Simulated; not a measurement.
# Be8La2, r2SCAN: a self-consistent calculation at fixed positions

Program: an electronic-structure code (development build), plane waves with its own PAW datasets. The cell is a known structure type with other elements put in, then strained and with its atoms displaced. It was generated, and needn't be a real material.

## Input

Lengths are in Å, energies in eV and positions fractional. Keys for the starting density, mixing and convergence are left out.

```yaml
crystal:
  lattice:
    - [4.100202, -0.04318, -0.028522]
    - [-0.04318, 4.094605, 0.044236]
    - [-0.059685, 0.092569, 8.475606]
  atoms:
    - { symbol: Be, position: [0.002044, 0.005602, 0.991101] }
    - { symbol: Be, position: [0.516147, 0.503039, 0.001317] }
    - { symbol: Be, position: [0.994725, 0.502865, 0.48329] }
    - { symbol: Be, position: [0.502684, 0.99068, 0.512231] }
    - { symbol: La, position: [0.987524, 0.500996, 0.173559] }
    - { symbol: La, position: [0.50634, 0.990005, 0.836982] }
    - { symbol: Be, position: [0.990177, 0.997671, 0.299317] }
    - { symbol: Be, position: [0.488846, 0.50565, 0.302526] }
    - { symbol: Be, position: [0.489091, 0.491335, 0.687146] }
    - { symbol: Be, position: [0.001662, 0.005482, 0.694078] }
kpoints:
  mp_grid: { grid: [5, 5, 2], shift: [0.5, 0.5, 0.0] }
magnetization:
  spin_polarized: false
scf:
  occupations: { method: fermi_dirac }
  lower_state_search: "off"
hamiltonian:
  pseudopotentials: { kind: paw }
  xc: r2scan
basis:
  ecutwfc: 500
```

## Result

- Free energy: -13260.6279 eV per cell, -1326.0628 eV per atom (its zero depends on the PAW datasets)
- Energy extrapolated to zero smearing: -13260.5666 eV per cell
- Valence electrons: 38
- k-points at the start of the run: 26
- Spin: not polarised

Electrons near each atom are the smooth valence density's integral over a sphere (radii in Å: Be 1.31, La 1.40). The spheres may overlap, only waves up to 11 Å⁻¹ are summed, and the values aren't ionic charges.

| Atom | Electrons |
|---|---|
| Be 1 | 2.13 |
| Be 2 | 2.14 |
| Be 3 | 1.55 |
| Be 4 | 1.50 |
| La 5 | 8.98 |
| La 6 | 8.94 |
| Be 7 | 2.03 |
| Be 8 | 2.02 |
| Be 9 | 1.88 |
| Be 10 | 1.92 |

Long-wave Fourier components of the smooth valence density, as its integral over the cell times exp(-iG·r), in electrons:

| h k l | d, Å | Re | Im |
|---|---|---|---|
| 0 0 1 | 8.473 | 7.18 | -0.34 |
| 0 0 2 | 4.237 | -5.86 | 0.45 |
| 1 0 0 | 4.099 | 0.00 | 0.81 |
| 0 1 0 | 4.093 | -0.02 | 0.45 |
| 0 1 1 | 3.717 | 0.21 | 10.1 |
| 1 0 -1 | 3.710 | -0.51 | 10.2 |
| 1 0 1 | 3.671 | 0.00 | -9.24 |
| 0 1 -1 | 3.655 | 0.48 | -9.60 |
| 0 1 2 | 2.976 | 0.16 | 6.37 |
| 1 0 -2 | 2.966 | -0.56 | 6.10 |
| 1 -1 0 | 2.927 | -5.47 | 0.14 |
| 1 0 2 | 2.926 | -0.38 | -6.14 |
| 0 1 -2 | 2.913 | 0.60 | -6.22 |
| 1 1 0 | 2.867 | -5.38 | -0.36 |

This state isn't known to be the ground state.
